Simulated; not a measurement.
# Cu2La2Si4, a composed functional: a self-consistent calculation at fixed positions

Program: an electronic-structure code (development build), plane waves with its own PAW datasets. The cell is a known structure type with other elements put in, then strained and with its atoms displaced. It was generated, and needn't be a real material.

## Input

Lengths are in Å, energies in eV and positions fractional. Keys for the starting density, mixing and convergence are left out.

```yaml
crystal:
  lattice:
    - [3.940699, 0.018321, 0.01553]
    - [0.018321, 3.911598, -0.001816]
    - [0.038432, -0.004495, 9.546292]
  atoms:
    - { symbol: Cu, position: [0.761542, 0.244961, 0.976432] }
    - { symbol: Cu, position: [0.301707, 0.769482, 0.011826] }
    - { symbol: La, position: [0.22929, 0.222593, 0.763945] }
    - { symbol: La, position: [0.747547, 0.692363, 0.235959] }
    - { symbol: Si, position: [0.261026, 0.272545, 0.326561] }
    - { symbol: Si, position: [0.724222, 0.708325, 0.696009] }
    - { symbol: Si, position: [0.756135, 0.258978, 0.471238] }
    - { symbol: Si, position: [0.134527, 0.778792, 0.490182] }
kpoints:
  mp_grid: { grid: [5, 5, 2], shift: [0.0, 0.5, 0.5] }
magnetization:
  spin_polarized: false
scf:
  occupations: { method: methfessel_paxton, width: 0.0798 }
  lower_state_search: "off"
hamiltonian:
  pseudopotentials: { kind: paw }
  xc: { exchange: r2scan, correlation: pbe }
basis:
  ecutwfc: 500
```

## Result

- Free energy: -28343.1747 eV per cell, -3542.8968 eV per atom (its zero depends on the PAW datasets)
- Energy extrapolated to zero smearing: -28343.1746 eV per cell
- Valence electrons: 76
- k-points at the start of the run: 25
- Spin: not polarised

Electrons near each atom are the smooth valence density's integral over a sphere (radii in Å: Cu 1.40, La 1.40, Si 1.40). The spheres may overlap, only waves up to 11 Å⁻¹ are summed, and the values aren't ionic charges.

| Atom | Electrons |
|---|---|
| Cu 1 | 18.42 |
| Cu 2 | 18.39 |
| La 3 | 8.46 |
| La 4 | 8.50 |
| Si 5 | 3.75 |
| Si 6 | 3.39 |
| Si 7 | 3.63 |
| Si 8 | 3.56 |

Long-wave Fourier components of the smooth valence density, as its integral over the cell times exp(-iG·r), in electrons:

| h k l | d, Å | Re | Im |
|---|---|---|---|
| 0 0 1 | 9.546 | 28.6 | 0.71 |
| 0 0 2 | 4.773 | 20.3 | 4.12 |
| 1 0 0 | 3.941 | -2.39 | 1.32 |
| 0 1 0 | 3.912 | 0.81 | -0.45 |
| 1 0 1 | 3.653 | -0.63 | 1.51 |
| 1 0 -1 | 3.632 | -9.15 | -0.60 |
| 0 1 -1 | 3.621 | -8.06 | -2.38 |
| 0 1 1 | 3.618 | 12.8 | 2.79 |
| 0 0 3 | 3.182 | 26.1 | 1.60 |
| 1 0 2 | 3.051 | -6.82 | 1.53 |
| 1 0 -2 | 3.027 | 0.72 | -1.07 |
| 0 1 -2 | 3.027 | -6.06 | 0.21 |
| 0 1 2 | 3.024 | 13.0 | 0.65 |
| 1 1 0 | 2.789 | 20.2 | -8.78 |

This state isn't known to be the ground state.
